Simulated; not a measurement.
# P2Cu2Th, r2SCAN0: a self-consistent calculation at fixed positions

Program: an electronic-structure code (development build), plane waves with its own PAW datasets. The cell matches entry 8103563 of the Crystallography Open Database, at 0.971 times its volume per atom.

## Input

Lengths are in Å, energies in eV and positions fractional. Keys for the starting density, mixing and convergence are left out.

```yaml
crystal:
  lattice:
    - [3.988636, 0.0, 0.0]
    - [-1.994318, 3.45425978, 0.0]
    - [0.0, 0.0, 6.4057811]
  atoms:
    - { symbol: P, position: [0.3333, 0.6667, 0.2645], spin: 0.0 }
    - { symbol: P, position: [0.6667, 0.3333, 0.7355], spin: 0.0 }
    - { symbol: Cu, position: [0.3333, 0.6667, 0.637], spin: 1.0 }
    - { symbol: Cu, position: [0.6667, 0.3333, 0.363], spin: 1.0 }
    - { symbol: Th, position: [0.0, 0.0, 0.0], spin: 0.0 }
kpoints:
  mp_grid: { grid: [3, 3, 2], shift: [0, 0, 0] }
magnetization:
  spin_polarized: true
scf:
  occupations: { method: gaussian, width: 0.1047 }
hamiltonian:
  pseudopotentials: { kind: paw }
  xc: r2scan0
basis:
  ecutwfc: 500
```

## Result

The hybrid ran on the mesh above. Its free energy and density were then corrected to a 5×5×3 mesh, by adding the change that an r2SCAN run showed between the two meshes.

- Free energy: -28021.7736 eV per cell, -5604.3547 eV per atom (its zero depends on the PAW datasets)
- Valence electrons: 60
- k-points at the start of the run: 8
- Spin: collinear, with every site's spin moment under 0.01 μB

Electrons near each atom are the smooth valence density's integral over a sphere (radii in Å: P 1.39, Cu 1.40, Th 1.40). The spheres may overlap, only waves up to 11 Å⁻¹ are summed, and the values aren't ionic charges.

| Atom | Electrons |
|---|---|
| P 1 | 4.87 |
| P 2 | 4.87 |
| Cu 3 | 18.79 |
| Cu 4 | 18.79 |
| Th 5 | 8.54 |

Long-wave Fourier components of the smooth valence density, as its integral over the cell times exp(-iG·r), in electrons:

| h k l | d, Å | Re | Im |
|---|---|---|---|
| 0 0 1 | 6.406 | -14.9 | 0.00 |
| 1 -1 0 | 3.454 | -13.0 | 0.00 |
| 1 0 0 | 3.454 | -13.0 | 0.00 |
| 0 1 0 | 3.454 | -13.0 | 0.00 |
| 0 0 2 | 3.203 | -4.39 | 0.00 |
| 1 -1 1 | 3.040 | -2.54 | 0.00 |
| 1 -1 -1 | 3.040 | 29.6 | 0.00 |
| 0 1 1 | 3.040 | -2.55 | 0.00 |
| 0 1 -1 | 3.040 | 29.6 | 0.00 |
| 1 0 1 | 3.040 | 29.6 | 0.00 |
| 1 0 -1 | 3.040 | -2.55 | 0.00 |
| 1 -1 2 | 2.349 | 26.7 | 0.00 |
| 1 -1 -2 | 2.349 | -17.0 | 0.00 |
| 0 1 2 | 2.349 | 26.7 | 0.00 |

This state isn't known to be the ground state.
